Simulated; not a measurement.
# HSi2Ca, r2SCAN: a self-consistent calculation at fixed positions

Program: an electronic-structure code (development build), plane waves with its own PAW datasets. The cell is disordered. It was generated, and needn't be a real material.

## Input

Lengths are in Å, energies in eV and positions fractional. Keys for the starting density, mixing and convergence are left out.

```yaml
crystal:
  lattice:
    - [3.405726, -1.235844, -0.7276]
    - [2.592022, 3.513562, -0.817737]
    - [-0.196136, -1.17195, 4.667402]
  atoms:
    - { symbol: H, position: [0.437906, 0.046438, 0.01986] }
    - { symbol: Si, position: [0.617403, 0.29645, 0.42676] }
    - { symbol: Si, position: [0.360588, 0.928339, 0.580659] }
    - { symbol: Ca, position: [0.937556, 0.558207, 0.041468] }
kpoints:
  mp_grid: { grid: [5, 5, 4], shift: [0.5, 0.5, 0.0] }
magnetization:
  spin_polarized: false
scf:
  occupations: { method: fermi_dirac, width: 0.0142 }
  lower_state_search: "off"
hamiltonian:
  pseudopotentials: { kind: paw }
  xc: r2scan
basis:
  ecutwfc: 500
```

## Result

- Free energy: -3115.2573 eV per cell, -778.8143 eV per atom (its zero depends on the PAW datasets)
- Energy extrapolated to zero smearing: -3115.2565 eV per cell
- Valence electrons: 19
- k-points at the start of the run: 51
- Spin: not polarised

Electrons near each atom are the smooth valence density's integral over a sphere (radii in Å: H 0.66, Si 1.40, Ca 1.40). The spheres may overlap, only waves up to 11 Å⁻¹ are summed, and the values aren't ionic charges.

| Atom | Electrons |
|---|---|
| H 1 | 0.60 |
| Si 2 | 3.29 |
| Si 3 | 3.23 |
| Ca 4 | 8.50 |

Long-wave Fourier components of the smooth valence density, as its integral over the cell times exp(-iG·r), in electrons:

| h k l | d, Å | Re | Im |
|---|---|---|---|
| 0 0 1 | 4.424 | 3.74 | -1.90 |
| 0 1 0 | 3.922 | -4.42 | 1.18 |
| 0 1 -1 | 3.693 | -5.57 | 0.42 |
| 1 0 0 | 3.513 | 3.05 | 2.01 |
| 1 1 0 | 3.073 | -5.68 | -0.76 |
| 1 1 -1 | 3.008 | -7.44 | -0.81 |
| 1 0 -1 | 2.790 | 4.06 | 2.93 |
| 1 0 1 | 2.713 | 5.86 | 0.57 |
| 0 1 1 | 2.509 | -3.78 | 2.99 |
| 0 1 -2 | 2.332 | -3.97 | -0.55 |
| 1 -1 0 | 2.317 | -3.96 | -3.72 |
| 1 -1 1 | 2.246 | -3.82 | -2.03 |
| 1 1 1 | 2.217 | -4.49 | 0.92 |
| 0 0 2 | 2.212 | 4.15 | -2.15 |

This state isn't known to be the ground state.
